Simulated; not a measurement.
# Au4Cr4Na4, a composed functional: a self-consistent calculation at fixed positions

Program: an electronic-structure code (development build), plane waves with its own PAW datasets. The cell is a known structure type with other elements put in, at an estimated volume. It was generated, and needn't be a real material.

## Input

Lengths are in Å, energies in eV and positions fractional. Keys for the starting density, mixing and convergence are left out.

```yaml
crystal:
  lattice:
    - [6.84658526, 0.0, 0.0]
    - [0.0, 7.40706005, 0.0]
    - [0.0, 0.0, 4.1486133]
  atoms:
    - { symbol: Au, position: [0.2067, 0.3697, 0.25] }
    - { symbol: Au, position: [0.7933, 0.6303, 0.75] }
    - { symbol: Au, position: [0.7067, 0.1303, 0.25] }
    - { symbol: Au, position: [0.2933, 0.8697, 0.75] }
    - { symbol: Cr, position: [0.342, 0.0597, 0.25] }
    - { symbol: Cr, position: [0.658, 0.9403, 0.75] }
    - { symbol: Cr, position: [0.842, 0.4403, 0.25] }
    - { symbol: Cr, position: [0.158, 0.5597, 0.75] }
    - { symbol: Na, position: [0.489, 0.664, 0.25] }
    - { symbol: Na, position: [0.511, 0.336, 0.75] }
    - { symbol: Na, position: [0.989, 0.836, 0.25] }
    - { symbol: Na, position: [0.011, 0.164, 0.75] }
kpoints:
  mp_grid: { grid: [3, 3, 4], shift: [0.0, 0.5, 0.0] }
magnetization:
  spin_polarized: false
scf:
  occupations: { method: fermi_dirac }
  lower_state_search: "off"
hamiltonian:
  pseudopotentials: { kind: paw }
  xc: { exchange: r2scan, correlation: pbesol }
basis:
  ecutwfc: 500
```

## Result

- Free energy: -72206.9162 eV per cell, -6017.2430 eV per atom (its zero depends on the PAW datasets)
- Energy extrapolated to zero smearing: -72206.6524 eV per cell
- Valence electrons: 168
- k-points at the start of the run: 12
- Spin: not polarised

Electrons near each atom are the smooth valence density's integral over a sphere (radii in Å: Au 1.40, Cr 1.40, Na 1.40). The spheres may overlap, only waves up to 11 Å⁻¹ are summed, and the values aren't ionic charges.

| Atom | Electrons |
|---|---|
| Au 1 | 18.12 |
| Au 2 | 18.12 |
| Au 3 | 18.12 |
| Au 4 | 18.12 |
| Cr 5 | 13.35 |
| Cr 6 | 13.35 |
| Cr 7 | 13.35 |
| Cr 8 | 13.35 |
| Na 9 | 8.50 |
| Na 10 | 8.50 |
| Na 11 | 8.50 |
| Na 12 | 8.50 |

Long-wave Fourier components of the smooth valence density, as its integral over the cell times exp(-iG·r), in electrons:

| h k l | d, Å | Re | Im |
|---|---|---|---|
| 1 1 0 | 5.028 | -19.8 | 0.00 |
| 1 -1 0 | 5.028 | -19.8 | 0.00 |
| 0 2 0 | 3.704 | 13.5 | 0.00 |
| 0 1 1 | 3.620 | -30.1 | 0.00 |
| 0 1 -1 | 3.620 | 30.1 | 0.00 |
| 2 0 0 | 3.423 | -33.0 | 0.00 |
| 1 2 0 | 3.257 | 24.1 | 0.00 |
| 1 -2 0 | 3.257 | -24.1 | 0.00 |
| 1 1 1 | 3.200 | 3.26 | 0.00 |
| 1 1 -1 | 3.200 | -3.26 | 0.00 |
| 1 -1 1 | 3.200 | 3.26 | 0.00 |
| 1 -1 -1 | 3.200 | -3.26 | 0.00 |
| 2 1 0 | 3.107 | -8.58 | 0.00 |
| 2 -1 0 | 3.107 | 8.58 | 0.00 |

This state isn't known to be the ground state.
